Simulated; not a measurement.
# Ir2Mg4, ωPBEh: a self-consistent calculation at fixed positions

Program: an electronic-structure code (development build), plane waves with its own PAW datasets. The cell is a known structure type with other elements put in, at an estimated volume. It was generated, and needn't be a real material.

## Input

Lengths are in Å, energies in eV and positions fractional. Keys for the starting density, mixing and convergence are left out.

```yaml
crystal:
  lattice:
    - [5.70093415, 0.0, 0.0]
    - [0.0, 3.4955344, 0.0]
    - [0.0, 0.0, 4.98527538]
  atoms:
    - { symbol: Ir, position: [0.25, 0.25, 0.1535], spin: 1.0 }
    - { symbol: Ir, position: [0.75, 0.75, 0.8465], spin: 1.0 }
    - { symbol: Mg, position: [0.058, 0.25, 0.632] }
    - { symbol: Mg, position: [0.442, 0.25, 0.632] }
    - { symbol: Mg, position: [0.558, 0.75, 0.368] }
    - { symbol: Mg, position: [0.942, 0.75, 0.368] }
kpoints:
  mp_grid: { grid: [2, 3, 2], shift: [0, 0, 0] }
magnetization:
  spin_polarized: true
scf:
  occupations: { method: fermi_dirac, width: 0.0752 }
hamiltonian:
  pseudopotentials: { kind: paw }
  xc: wpbeh
basis:
  ecutwfc: 420
```

## Result

The hybrid ran on the mesh above. Its free energy and density were then corrected to a 3×5×4 mesh, by adding the change that a PBE run showed between the two meshes.

- Free energy: -31545.0568 eV per cell, -5257.5095 eV per atom (its zero depends on the PAW datasets)
- Valence electrons: 74
- k-points at the start of the run: 8
- Spin: collinear, with every site's spin moment under 0.01 μB

Electrons near each atom are the smooth valence density's integral over a sphere (radii in Å: Ir 1.40, Mg 1.40). The spheres may overlap, only waves up to 11 Å⁻¹ are summed, and the values aren't ionic charges.

| Atom | Electrons |
|---|---|
| Ir 1 | 15.91 |
| Ir 2 | 15.91 |
| Mg 3 | 9.55 |
| Mg 4 | 9.55 |
| Mg 5 | 9.55 |
| Mg 6 | 9.55 |

Long-wave Fourier components of the smooth valence density, as its integral over the cell times exp(-iG·r), in electrons:

| h k l | d, Å | Re | Im |
|---|---|---|---|
| 0 0 1 | 4.985 | -7.24 | 0.00 |
| 1 0 1 | 3.753 | -11.7 | 0.00 |
| 1 0 -1 | 3.753 | 11.7 | 0.00 |
| 1 1 0 | 2.980 | -29.9 | 0.00 |
| 1 -1 0 | 2.980 | 29.9 | 0.00 |
| 0 1 1 | 2.862 | 4.67 | 0.00 |
| 0 1 -1 | 2.862 | -4.67 | 0.00 |
| 2 0 0 | 2.850 | 1.81 | 0.00 |
| 1 1 1 | 2.558 | -2.93 | 0.00 |
| 1 1 -1 | 2.558 | -2.93 | 0.00 |
| 1 -1 1 | 2.558 | 2.93 | 0.00 |
| 1 -1 -1 | 2.558 | 2.93 | 0.00 |
| 0 0 2 | 2.493 | -8.16 | 0.00 |
| 2 0 1 | 2.474 | -22.0 | 0.00 |

This state isn't known to be the ground state.
